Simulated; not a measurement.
# O10Sr2CsTa3, r2SCAN: a self-consistent calculation at fixed positions

Program: an electronic-structure code (development build), plane waves with its own PAW datasets. The cell is strained, with displaced atoms. It was generated, and needn't be a real material.

## Input

Lengths are in Å, energies in eV and positions fractional. Keys for the starting density, mixing and convergence are left out.

```yaml
crystal:
  lattice:
    - [4.0316841, -0.01459007, -0.00498171]
    - [-0.01459007, 3.99982191, -0.02621766]
    - [-0.01985005, -0.10446651, 15.88339036]
  atoms:
    - { symbol: O, position: [0.00791946, 0.49993636, 0.25727605] }
    - { symbol: O, position: [0.48964024, 0.99481936, 0.25552044] }
    - { symbol: O, position: [0.99737781, 0.4917069, 0.74193203] }
    - { symbol: O, position: [0.49795622, 0.00057643, 0.7432351] }
    - { symbol: Sr, position: [0.50385655, 0.49534099, 0.14464562] }
    - { symbol: Sr, position: [0.49492184, 0.50686094, 0.85593796] }
    - { symbol: O, position: [0.99569411, 0.99300187, 0.39588606] }
    - { symbol: O, position: [0.00030009, 0.9989964, 0.60197987] }
    - { symbol: Cs, position: [0.49514987, 0.49551798, 0.49892035] }
    - { symbol: Ta, position: [0.00229171, 0.99495429, 0.28391366] }
    - { symbol: Ta, position: [0.99907897, 0.00857395, 0.71866637] }
    - { symbol: O, position: [0.99908224, 0.00234749, 0.12627415] }
    - { symbol: O, position: [0.99796178, 0.99968557, 0.87228705] }
    - { symbol: O, position: [0.00121459, 0.51007479, 0.00014686] }
    - { symbol: O, position: [0.50024586, 0.00025284, 0.99701229] }
    - { symbol: Ta, position: [0.99178989, 1.75e-06, 0.00267902] }
kpoints:
  mp_grid: { grid: [5, 5, 2], shift: [0.5, 0.5, 0.5] }
magnetization:
  spin_polarized: false
scf:
  occupations: { method: fermi_dirac }
  lower_state_search: "off"
hamiltonian:
  pseudopotentials: { kind: paw }
  xc: r2scan
basis:
  ecutwfc: 500
```

## Result

- Free energy: -48339.2778 eV per cell, -3021.2049 eV per atom (its zero depends on the PAW datasets)
- Energy extrapolated to zero smearing: -48339.2778 eV per cell
- Valence electrons: 128
- k-points at the start of the run: 25
- Spin: not polarised

Electrons near each atom are the smooth valence density's integral over a sphere (radii in Å: O 0.95, Sr 1.40, Cs 1.40, Ta 1.40). The spheres may overlap, only waves up to 11 Å⁻¹ are summed, and the values aren't ionic charges.

| Atom | Electrons |
|---|---|
| O 1 | 5.78 |
| O 2 | 5.77 |
| O 3 | 5.79 |
| O 4 | 5.77 |
| Sr 5 | 7.99 |
| Sr 6 | 7.99 |
| O 7 | 5.74 |
| O 8 | 5.68 |
| Cs 9 | 6.67 |
| Ta 10 | 11.74 |
| Ta 11 | 11.60 |
| O 12 | 5.73 |
| O 13 | 5.70 |
| O 14 | 5.81 |
| O 15 | 5.79 |
| Ta 16 | 11.70 |

Long-wave Fourier components of the smooth valence density, as the integral over the cell of the density times exp(-iG·r), in electrons:

| h k l | d, Å | Re | Im |
|---|---|---|---|
| 0 0 1 | 15.882 | 20.4 | -0.13 |
| 0 0 2 | 7.941 | -14.9 | 0.17 |
| 0 0 3 | 5.294 | 11.6 | -0.46 |
| 1 0 0 | 4.032 | 29.0 | -0.22 |
| 0 1 0 | 3.999 | 29.0 | 0.17 |
| 0 0 4 | 3.971 | 24.8 | -0.53 |
| 1 0 -1 | 3.910 | 1.29 | 0.69 |
| 1 0 1 | 3.905 | 0.40 | 0.32 |
| 0 1 -1 | 3.890 | 0.20 | 0.25 |
| 0 1 1 | 3.866 | 1.92 | 0.33 |
| 1 0 -2 | 3.599 | -5.42 | 1.16 |
| 1 0 2 | 3.591 | -4.89 | 0.67 |
| 0 1 -2 | 3.591 | -4.21 | 0.44 |
| 0 1 2 | 3.553 | -6.04 | 0.64 |

This state isn't known to be the ground state.
